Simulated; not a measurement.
# OH2, PBE: a self-consistent calculation at fixed positions

Program: an electronic-structure code (development build), plane waves with its own PAW datasets. The system is an isolated atom, molecule or cluster in a periodic box.

## Input

Lengths are in Å, energies in eV and positions fractional. Keys for the starting density, mixing and convergence are left out.

```yaml
crystal:
  lattice:
    - [9.218153, 0.0, 0.0]
    - [0.0, 9.176024, 0.0]
    - [0.0, 0.0, 9.335699]
  atoms:
    - { symbol: O, position: [0.520042315, 0.54571017, 0.533443994] }
    - { symbol: H, position: [0.54778638, 0.45428983, 0.553480214] }
    - { symbol: H, position: [0.45221362, 0.523672315, 0.446519786] }
kpoints:
  mp_grid: { grid: [1, 1, 1], shift: [0.0, 0.0, 0.0] }
magnetization:
  spin_polarized: false
scf:
  occupations: { method: fermi_dirac }
  lower_state_search: "off"
hamiltonian:
  pseudopotentials: { kind: paw }
  xc: pbe
basis:
  ecutwfc: 420
```

## Result

- Free energy: -598.9359 eV per cell, -199.6453 eV per atom (its zero depends on the PAW datasets)
- Energy extrapolated to zero smearing: -598.9359 eV per cell
- Valence electrons: 8
- k-points at the start of the run: 1
- Spin: not polarised

Electrons near each atom are the smooth valence density's integral over a sphere (radii in Å: O 0.95, H 0.66). The spheres may overlap, only waves up to 11 Å⁻¹ are summed, and the values aren't ionic charges.

| Atom | Electrons |
|---|---|
| O 1 | 5.95 |
| H 2 | 1.26 |
| H 3 | 0.88 |

Long-wave Fourier components of the smooth valence density, as its integral over the cell times exp(-iG·r), in electrons:

| h k l | d, Å | Re | Im |
|---|---|---|---|
| 0 0 1 | 9.336 | -7.46 | 1.32 |
| 1 0 0 | 9.218 | -7.55 | 0.79 |
| 0 1 0 | 9.176 | -7.38 | 1.71 |
| 1 0 1 | 6.559 | 6.82 | -2.01 |
| 1 0 -1 | 6.559 | 7.28 | 0.51 |
| 0 1 1 | 6.544 | 6.61 | -2.81 |
| 0 1 -1 | 6.544 | 7.17 | -0.40 |
| 1 1 0 | 6.503 | 6.82 | -2.35 |
| 1 -1 0 | 6.503 | 7.13 | 0.91 |
| 1 1 1 | 5.336 | -5.89 | 3.33 |
| 1 1 -1 | 5.336 | -6.86 | 1.09 |
| 1 -1 1 | 5.336 | -6.72 | 0.34 |
| 1 -1 -1 | 5.336 | -6.61 | -2.03 |
| 0 0 2 | 4.668 | 6.08 | -2.28 |

This state isn't known to be the ground state.
